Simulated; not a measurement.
# NaO3, LDA: a self-consistent calculation at fixed positions

Program: an electronic-structure code (development build), plane waves with its own PAW datasets. The system is an isolated atom, molecule or cluster in a periodic box.

## Input

Lengths are in Å, energies in eV and positions fractional. Keys for the starting density, mixing and convergence are left out.

```yaml
crystal:
  lattice:
    - [11.916481, 0.0, 0.0]
    - [0.0, 11.916481, 0.0]
    - [0.0, 0.0, 11.916481]
  atoms:
    - { symbol: Na, position: [0.5, 0.5, 0.5] }
    - { symbol: O, position: [0.65095999, 0.5, 0.562016902] }
    - { symbol: O, position: [0.424520005, 0.630735186, 0.562016902] }
    - { symbol: O, position: [0.424520005, 0.369264814, 0.562016902] }
kpoints:
  mp_grid: { grid: [1, 1, 1], shift: [0.0, 0.0, 0.0] }
magnetization:
  spin_polarized: true
scf:
  occupations: { method: fermi_dirac }
hamiltonian:
  pseudopotentials: { kind: paw }
  xc: lda
basis:
  ecutwfc: 420
```

## Result

- Free energy: -3116.4984 eV per cell, -779.1246 eV per atom (its zero depends on the PAW datasets)
- Energy extrapolated to zero smearing: -3116.3480 eV per cell
- Valence electrons: 27
- k-points at the start of the run: 1
- Spin: collinear
- Total spin moment of the cell: about 5.0 μB

Electrons near each atom are the smooth valence density's integral over a sphere (radii in Å: Na 1.40, O 0.95). The spheres may overlap, only waves up to 11 Å⁻¹ are summed, and the values aren't ionic charges. The spin moments are the program's own, from other spheres that don't overlap.

| Atom | Electrons | Spin moment, μB |
|---|---|---|
| Na 1 | 9.10 | 0.01 |
| O 2 | 5.15 | 1.38 |
| O 3 | 5.15 | 1.38 |
| O 4 | 5.15 | 1.38 |

Long-wave Fourier components of the smooth valence density, as its integral over the cell times exp(-iG·r), in electrons:

| h k l | d, Å | Re | Im |
|---|---|---|---|
| 0 0 1 | 11.916 | -25.0 | 6.94 |
| 0 1 0 | 11.916 | -22.5 | 0.00 |
| 1 0 0 | 11.916 | -22.5 | -0.60 |
| 0 1 1 | 8.426 | 21.0 | -5.34 |
| 0 1 -1 | 8.426 | 21.0 | 5.34 |
| 1 0 1 | 8.426 | 21.2 | -4.79 |
| 1 0 -1 | 8.426 | 20.8 | 5.88 |
| 1 1 0 | 8.426 | 18.7 | -1.12 |
| 1 -1 0 | 8.426 | 18.7 | -1.12 |
| 1 1 1 | 6.880 | -17.1 | 4.97 |
| 1 1 -1 | 6.880 | -18.0 | -2.96 |
| 1 -1 1 | 6.880 | -17.1 | 4.97 |
| 1 -1 -1 | 6.880 | -18.0 | -2.96 |
| 0 0 2 | 5.958 | 19.9 | -11.9 |

This state isn't known to be the ground state.
